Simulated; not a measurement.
# Pt3HfO2, PBE: a self-consistent calculation at fixed positions

Program: an electronic-structure code (development build), plane waves with its own PAW datasets. The cell is a known structure type with other elements put in, then strained and with its atoms displaced. It was generated, and needn't be a real material.

## Input

Lengths are in Å, energies in eV and positions fractional. Keys for the starting density, mixing and convergence are left out.

```yaml
crystal:
  lattice:
    - [5.189376, -0.002224, -0.023208]
    - [-2.596615, 4.43925, 0.023753]
    - [-0.016422, 0.009926, 3.697355]
  atoms:
    - { symbol: Pt, position: [0.485429, 0.042464, 0.618108] }
    - { symbol: Pt, position: [0.477618, 0.427465, 0.429914] }
    - { symbol: Pt, position: [0.940141, 0.477826, 0.478333] }
    - { symbol: Hf, position: [0.034649, 0.041063, 0.005965] }
    - { symbol: O, position: [0.341367, 0.690351, 0.040532] }
    - { symbol: O, position: [0.631002, 0.348387, 0.002464] }
kpoints:
  mp_grid: { grid: [4, 4, 5], shift: [0.0, 0.5, 0.0] }
magnetization:
  spin_polarized: false
scf:
  occupations: { method: fermi_dirac }
  lower_state_search: "off"
hamiltonian:
  pseudopotentials: { kind: paw }
  xc: pbe
basis:
  ecutwfc: 420
```

## Result

- Free energy: -54414.6605 eV per cell, -9069.1101 eV per atom (its zero depends on the PAW datasets)
- Energy extrapolated to zero smearing: -54414.5816 eV per cell
- Valence electrons: 92
- k-points at the start of the run: 40
- Spin: not polarised

Electrons near each atom are the smooth valence density's integral over a sphere (radii in Å: Pt 1.40, Hf 1.40, O 0.95). The spheres may overlap, only waves up to 11 Å⁻¹ are summed, and the values aren't ionic charges.

| Atom | Electrons |
|---|---|
| Pt 1 | 17.86 |
| Pt 2 | 18.02 |
| Pt 3 | 17.38 |
| Hf 4 | 23.72 |
| O 5 | 5.46 |
| O 6 | 5.76 |

Long-wave Fourier components of the smooth valence density, as its integral over the cell times exp(-iG·r), in electrons:

| h k l | d, Å | Re | Im |
|---|---|---|---|
| 1 -1 0 | 4.481 | 3.39 | -12.6 |
| 1 0 0 | 4.478 | -0.57 | -3.30 |
| 0 1 0 | 4.438 | 2.41 | -16.7 |
| 0 0 1 | 3.697 | -4.59 | -0.57 |
| 1 -1 -1 | 2.867 | 20.0 | 17.3 |
| 1 0 -1 | 2.858 | 18.9 | -1.96 |
| 0 1 1 | 2.848 | 23.7 | 15.5 |
| 1 0 1 | 2.844 | 17.9 | -9.62 |
| 1 -1 1 | 2.837 | 23.0 | -1.39 |
| 0 1 -1 | 2.833 | 22.7 | -8.03 |
| 2 -1 0 | 2.595 | 14.1 | -0.35 |
| 1 -2 0 | 2.571 | 17.3 | 8.98 |
| 1 1 0 | 2.569 | 11.8 | -5.22 |
| 2 -2 0 | 2.241 | 28.2 | 3.28 |

This state isn't known to be the ground state.
